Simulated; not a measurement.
# YSi2Ru3, PBE: a self-consistent calculation at fixed positions

Program: an electronic-structure code (development build), plane waves with its own PAW datasets. The cell is a known structure type with other elements put in, at an estimated volume. It was generated, and needn't be a real material.

## Input

Lengths are in Å, energies in eV and positions fractional. Keys for the starting density, mixing and convergence are left out.

```yaml
crystal:
  lattice:
    - [5.813436, 0.0, 0.0]
    - [-2.906718, 5.034589, 0.0]
    - [0.0, 0.0, 3.211656]
  atoms:
    - { symbol: "Y", position: [0.0, 0.0, 0.0] }
    - { symbol: Si, position: [0.3333, 0.6667, 0.0] }
    - { symbol: Si, position: [0.6666, 0.3333, 0.0] }
    - { symbol: Ru, position: [0.5, 0.0, 0.5] }
    - { symbol: Ru, position: [0.5, 0.5, 0.5] }
    - { symbol: Ru, position: [0.0, 0.5, 0.5] }
kpoints:
  mp_grid: { grid: [4, 4, 6], shift: [0.0, 0.0, 0.5] }
magnetization:
  spin_polarized: false
scf:
  occupations: { method: cold, width: 0.253 }
  lower_state_search: "off"
hamiltonian:
  pseudopotentials: { kind: paw }
  xc: pbe
basis:
  ecutwfc: 420
```

## Result

- Free energy: -22759.8141 eV per cell, -3793.3023 eV per atom (its zero depends on the PAW datasets)
- Energy extrapolated to zero smearing: -22759.8220 eV per cell
- Valence electrons: 67
- k-points at the start of the run: 21
- Spin: not polarised

Electrons near each atom are the smooth valence density's integral over a sphere (radii in Å: Y 1.40, Si 1.40, Ru 1.40). The spheres may overlap, only waves up to 11 Å⁻¹ are summed, and the values aren't ionic charges.

| Atom | Electrons |
|---|---|
| Y 1 | 8.79 |
| Si 2 | 4.47 |
| Si 3 | 4.47 |
| Ru 4 | 15.57 |
| Ru 5 | 15.57 |
| Ru 6 | 15.57 |

Long-wave Fourier components of the smooth valence density, as its integral over the cell times exp(-iG·r), in electrons:

| h k l | d, Å | Re | Im |
|---|---|---|---|
| 0 1 0 | 5.035 | -7.74 | 0.00 |
| 1 0 0 | 5.035 | -7.74 | 0.00 |
| 1 -1 0 | 5.035 | -7.74 | 0.00 |
| 0 0 1 | 3.212 | -22.6 | 0.00 |
| 1 1 0 | 2.907 | -2.58 | 0.00 |
| 1 -2 0 | 2.907 | -2.58 | 0.00 |
| 2 -1 0 | 2.907 | -2.58 | 0.00 |
| 0 1 1 | 2.708 | 12.6 | 0.00 |
| 0 1 -1 | 2.708 | 12.6 | 0.00 |
| 1 0 1 | 2.708 | 12.6 | 0.00 |
| 1 0 -1 | 2.708 | 12.6 | 0.00 |
| 1 -1 1 | 2.708 | 12.6 | 0.00 |
| 1 -1 -1 | 2.708 | 12.6 | 0.00 |
| 0 2 0 | 2.517 | 27.6 | 0.00 |

This state isn't known to be the ground state.
